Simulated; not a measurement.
# Be3Zn2Sb2, a composed functional: a self-consistent calculation at fixed positions

Program: an electronic-structure code (development build), plane waves with its own PAW datasets. The cell is a crystal's, with a point defect. It was generated, and needn't be a real material.

## Input

Lengths are in Å, energies in eV and positions fractional. Keys for the starting density, mixing and convergence are left out.

```yaml
crystal:
  lattice:
    - [3.860091, 0.001576, 0.000489]
    - [-1.928681, 3.353199, 0.000479]
    - [0.001183, 0.00202, 9.352038]
  atoms:
    - { symbol: Be, position: [0.004839, 0.993321, 0.998273] }
    - { symbol: Be, position: [0.002984, 0.998655, 0.499021] }
    - { symbol: Zn, position: [0.342206, 0.66736, 0.753996] }
    - { symbol: Zn, position: [0.652147, 0.320891, 0.248797] }
    - { symbol: Sb, position: [0.335919, 0.667049, 0.251201] }
    - { symbol: Sb, position: [0.66202, 0.330875, 0.750323] }
    - { symbol: Be, position: [0.096879, 0.556886, 0.531514] }
kpoints:
  mp_grid: { grid: [5, 5, 2], shift: [0.5, 0.5, 0.0] }
magnetization:
  spin_polarized: false
scf:
  occupations: { method: fermi_dirac, width: 0.0763 }
  lower_state_search: "off"
hamiltonian:
  pseudopotentials: { kind: paw }
  xc: { exchange: { rpbe: 0.28, b88: 0.72 }, correlation: lda }
basis:
  ecutwfc: 420
```

## Result

- Free energy: -20118.8181 eV per cell, -2874.1169 eV per atom (its zero depends on the PAW datasets)
- Energy extrapolated to zero smearing: -20118.7853 eV per cell
- Valence electrons: 60
- k-points at the start of the run: 26
- Spin: not polarised

Electrons near each atom are the smooth valence density's integral over a sphere (radii in Å: Be 1.31, Zn 1.40, Sb 1.40). The spheres may overlap, only waves up to 11 Å⁻¹ are summed, and the values aren't ionic charges.

| Atom | Electrons |
|---|---|
| Be 1 | 1.17 |
| Be 2 | 1.74 |
| Zn 3 | 12.31 |
| Zn 4 | 12.19 |
| Sb 5 | 13.70 |
| Sb 6 | 13.71 |
| Be 7 | 2.12 |

Long-wave Fourier components of the smooth valence density, as its integral over the cell times exp(-iG·r), in electrons:

| h k l | d, Å | Re | Im |
|---|---|---|---|
| 0 0 1 | 9.352 | -1.49 | 0.36 |
| 0 0 2 | 4.676 | -40.3 | 0.12 |
| 0 1 0 | 3.354 | -17.3 | -0.07 |
| 1 0 0 | 3.347 | -18.1 | -0.79 |
| 1 -1 0 | 3.345 | -17.4 | 0.25 |
| 0 1 1 | 3.158 | 1.17 | -0.71 |
| 0 1 -1 | 3.157 | -0.32 | 0.44 |
| 1 0 1 | 3.152 | -2.33 | 0.67 |
| 1 0 -1 | 3.151 | 0.53 | 0.10 |
| 1 -1 1 | 3.149 | 1.29 | 0.10 |
| 1 -1 -1 | 3.149 | -0.41 | -0.25 |
| 0 0 3 | 3.117 | -1.48 | 0.48 |
| 0 1 2 | 2.726 | 15.3 | 0.40 |
| 0 1 -2 | 2.725 | 16.3 | 0.55 |

This state isn't known to be the ground state.
